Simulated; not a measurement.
# AgLu3B, r2SCAN: a self-consistent calculation at fixed positions

Program: an electronic-structure code (development build), plane waves with its own PAW datasets. The cell is a known structure type with other elements put in, at an estimated volume. It was generated, and needn't be a real material.

## Input

Lengths are in Å, energies in eV and positions fractional. Keys for the starting density, mixing and convergence are left out.

```yaml
crystal:
  lattice:
    - [4.533849, 0.0, 0.0]
    - [0.0, 4.533849, 0.0]
    - [0.0, 0.0, 4.533849]
  atoms:
    - { symbol: Ag, position: [0.0, 0.0, 0.0] }
    - { symbol: Lu, position: [0.0, 0.5, 0.5] }
    - { symbol: Lu, position: [0.5, 0.0, 0.5] }
    - { symbol: Lu, position: [0.5, 0.5, 0.0] }
    - { symbol: B, position: [0.5, 0.5, 0.5] }
kpoints:
  mp_grid: { grid: [4, 4, 4], shift: [0.0, 0.0, 0.0] }
magnetization:
  spin_polarized: false
scf:
  occupations: { method: fermi_dirac }
  lower_state_search: "off"
hamiltonian:
  pseudopotentials: { kind: paw }
  xc: r2scan
basis:
  ecutwfc: 500
```

## Result

- Free energy: -51990.8205 eV per cell, -10398.1641 eV per atom (its zero depends on the PAW datasets)
- Energy extrapolated to zero smearing: -51990.7099 eV per cell
- Valence electrons: 97
- k-points at the start of the run: 10
- Spin: not polarised

Electrons near each atom are the smooth valence density's integral over a sphere (radii in Å: Ag 1.40, Lu 1.40, B 1.15). The spheres may overlap, only waves up to 11 Å⁻¹ are summed, and the values aren't ionic charges.

| Atom | Electrons |
|---|---|
| Ag 1 | 18.18 |
| Lu 2 | 23.21 |
| Lu 3 | 23.21 |
| Lu 4 | 23.21 |
| B 5 | 3.38 |

Long-wave Fourier components of the smooth valence density, as its integral over the cell times exp(-iG·r), in electrons:

| h k l | d, Å | Re | Im |
|---|---|---|---|
| 0 0 1 | 4.534 | -7.36 | 0.00 |
| 0 1 0 | 4.534 | -7.36 | 0.00 |
| 1 0 0 | 4.534 | -7.36 | 0.00 |
| 0 1 1 | 3.206 | -2.83 | 0.00 |
| 0 1 -1 | 3.206 | -2.83 | 0.00 |
| 1 0 1 | 3.206 | -2.83 | 0.00 |
| 1 0 -1 | 3.206 | -2.83 | 0.00 |
| 1 1 0 | 3.206 | -2.83 | 0.00 |
| 1 -1 0 | 3.206 | -2.83 | 0.00 |
| 1 1 1 | 2.618 | 57.3 | 0.00 |
| 1 1 -1 | 2.618 | 57.3 | 0.00 |
| 1 -1 1 | 2.618 | 57.3 | 0.00 |
| 1 -1 -1 | 2.618 | 57.3 | 0.00 |
| 0 0 2 | 2.267 | 52.9 | 0.00 |

This state isn't known to be the ground state.
